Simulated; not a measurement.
# HgICa2, PBE with spin-orbit coupling: a self-consistent calculation at fixed positions

Program: an electronic-structure code (development build), plane waves with its own PAW datasets. The cell is a known structure type with other elements put in, at an estimated volume. It was generated, and needn't be a real material.

## Input

Lengths are in Å, energies in eV and positions fractional. Keys for the starting density, mixing and convergence are left out.

```yaml
crystal:
  lattice:
    - [2.208871, 3.825873, 0.0]
    - [-2.208871, 3.825873, 0.0]
    - [-2.208871, 1.275288, 7.465049]
  atoms:
    - { symbol: Hg, position: [0.5, 0.0, 0.5] }
    - { symbol: I, position: [0.0, 0.0, 0.0] }
    - { symbol: Ca, position: [0.2313, 0.5374, 0.6939] }
    - { symbol: Ca, position: [0.7687, 0.4626, 0.3061] }
kpoints:
  mp_grid: { grid: [5, 5, 3], shift: [0.0, 0.5, 0.0] }
magnetization:
  noncollinear: true
  spin_orbit: true
scf:
  occupations: { method: fermi_dirac }
hamiltonian:
  pseudopotentials: { kind: paw_fr }
  xc: pbe
basis:
  ecutwfc: 420
```

## Result

- Free energy: -25006.8823 eV per cell, -6251.7206 eV per atom (its zero depends on the PAW datasets)
- Energy extrapolated to zero smearing: -25006.8352 eV per cell
- Valence electrons: 57
- k-points at the start of the run: 24
- Spin: spinor wavefunctions, with every site's spin moment under 0.01 μB

Electrons near each atom are the smooth valence density's integral over a sphere (radii in Å: Hg 1.40, I 1.40, Ca 1.40). The spheres may overlap, only waves up to 11 Å⁻¹ are summed, and the values aren't ionic charges.

| Atom | Electrons |
|---|---|
| Hg 1 | 18.78 |
| I 2 | 15.13 |
| Ca 3 | 8.46 |
| Ca 4 | 8.46 |

Long-wave Fourier components of the smooth valence density, as its integral over the cell times exp(-iG·r), in electrons:

| h k l | d, Å | Re | Im |
|---|---|---|---|
| 0 0 1 | 7.465 | -9.18 | 0.00 |
| 0 1 1 | 3.771 | -1.09 | 0.00 |
| 1 0 0 | 3.771 | -1.10 | 0.00 |
| 1 1 0 | 3.771 | -1.10 | 0.00 |
| 0 0 2 | 3.732 | 16.6 | 0.00 |
| 0 1 0 | 3.620 | 13.6 | 0.00 |
| 1 0 -1 | 3.620 | 13.6 | 0.00 |
| 1 1 1 | 3.620 | 13.6 | 0.00 |
| 0 1 2 | 3.159 | 33.8 | 0.00 |
| 1 0 1 | 3.159 | 33.8 | 0.00 |
| 1 1 -1 | 3.159 | 33.8 | 0.00 |
| 0 1 -1 | 2.909 | 3.82 | 0.00 |
| 1 0 -2 | 2.909 | 3.81 | 0.00 |
| 1 1 2 | 2.909 | 3.81 | 0.00 |

This state isn't known to be the ground state.
